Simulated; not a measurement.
# Nb2O8Pt2, PBE: a self-consistent calculation at fixed positions

Program: an electronic-structure code (development build), plane waves with its own PAW datasets. The cell is a known structure type with other elements put in, at an estimated volume. It was generated, and needn't be a real material.

## Input

Lengths are in Å, energies in eV and positions fractional. Keys for the starting density, mixing and convergence are left out.

```yaml
crystal:
  lattice:
    - [3.42505, 5.341226, 0.0]
    - [3.42505, -5.341226, 0.0]
    - [3.235686, 0.0, -3.711488]
  atoms:
    - { symbol: Nb, position: [0.10545, 0.89455, 0.75] }
    - { symbol: Nb, position: [0.89455, 0.10545, 0.25] }
    - { symbol: O, position: [0.7884, 0.7234, 0.2032] }
    - { symbol: O, position: [0.2766, 0.2116, 0.2968] }
    - { symbol: O, position: [0.2116, 0.2766, 0.7968] }
    - { symbol: O, position: [0.7234, 0.7884, 0.7032] }
    - { symbol: O, position: [0.0534, 0.6358, 0.6583] }
    - { symbol: O, position: [0.3642, 0.9466, 0.8417] }
    - { symbol: O, position: [0.9466, 0.3642, 0.3417] }
    - { symbol: O, position: [0.6358, 0.0534, 0.1583] }
    - { symbol: Pt, position: [0.62886, 0.37114, 0.75] }
    - { symbol: Pt, position: [0.37114, 0.62886, 0.25] }
kpoints:
  mp_grid: { grid: [4, 4, 5], shift: [0.5, 0.5, 0.5] }
magnetization:
  spin_polarized: false
scf:
  occupations: { method: fermi_dirac, width: 0.0774 }
  lower_state_search: "off"
hamiltonian:
  pseudopotentials: { kind: paw }
  xc: pbe
total_charge: -1
basis:
  ecutwfc: 420
```

## Result

- Free energy: -38670.7573 eV per cell, -3222.5631 eV per atom (its zero depends on the PAW datasets)
- Energy extrapolated to zero smearing: -38670.6354 eV per cell
- Valence electrons: 111
- k-points at the start of the run: 26
- Spin: not polarised

Electrons near each atom are the smooth valence density's integral over a sphere (radii in Å: Nb 1.40, O 0.95, Pt 1.40). The spheres may overlap, only waves up to 11 Å⁻¹ are summed, and the values aren't ionic charges.

| Atom | Electrons |
|---|---|
| Nb 1 | 13.01 |
| Nb 2 | 13.01 |
| O 3 | 5.77 |
| O 4 | 5.77 |
| O 5 | 5.77 |
| O 6 | 5.77 |
| O 7 | 5.78 |
| O 8 | 5.78 |
| O 9 | 5.78 |
| O 10 | 5.78 |
| Pt 11 | 16.73 |
| Pt 12 | 16.73 |

Long-wave Fourier components of the smooth valence density, as its integral over the cell times exp(-iG·r), in electrons:

| h k l | d, Å | Re | Im |
|---|---|---|---|
| 1 -1 0 | 5.341 | 4.53 | 0.00 |
| 0 1 0 | 4.649 | -0.94 | 0.00 |
| 1 0 0 | 4.649 | -0.94 | 0.00 |
| 0 1 1 | 4.459 | 7.44 | 0.00 |
| 1 0 1 | 4.459 | -7.44 | 0.00 |
| 1 -1 1 | 3.048 | 35.7 | 0.00 |
| 1 -1 -1 | 3.048 | -35.7 | 0.00 |
| 1 -2 0 | 2.931 | 4.21 | 0.00 |
| 2 -1 0 | 2.931 | 4.21 | 0.00 |
| 1 -2 -1 | 2.882 | -0.51 | 0.00 |
| 2 -1 1 | 2.882 | 0.51 | 0.00 |
| 0 2 1 | 2.881 | -32.9 | 0.00 |
| 2 0 1 | 2.881 | 32.9 | 0.00 |
| 2 -2 0 | 2.671 | -9.95 | 0.00 |

This state isn't known to be the ground state.
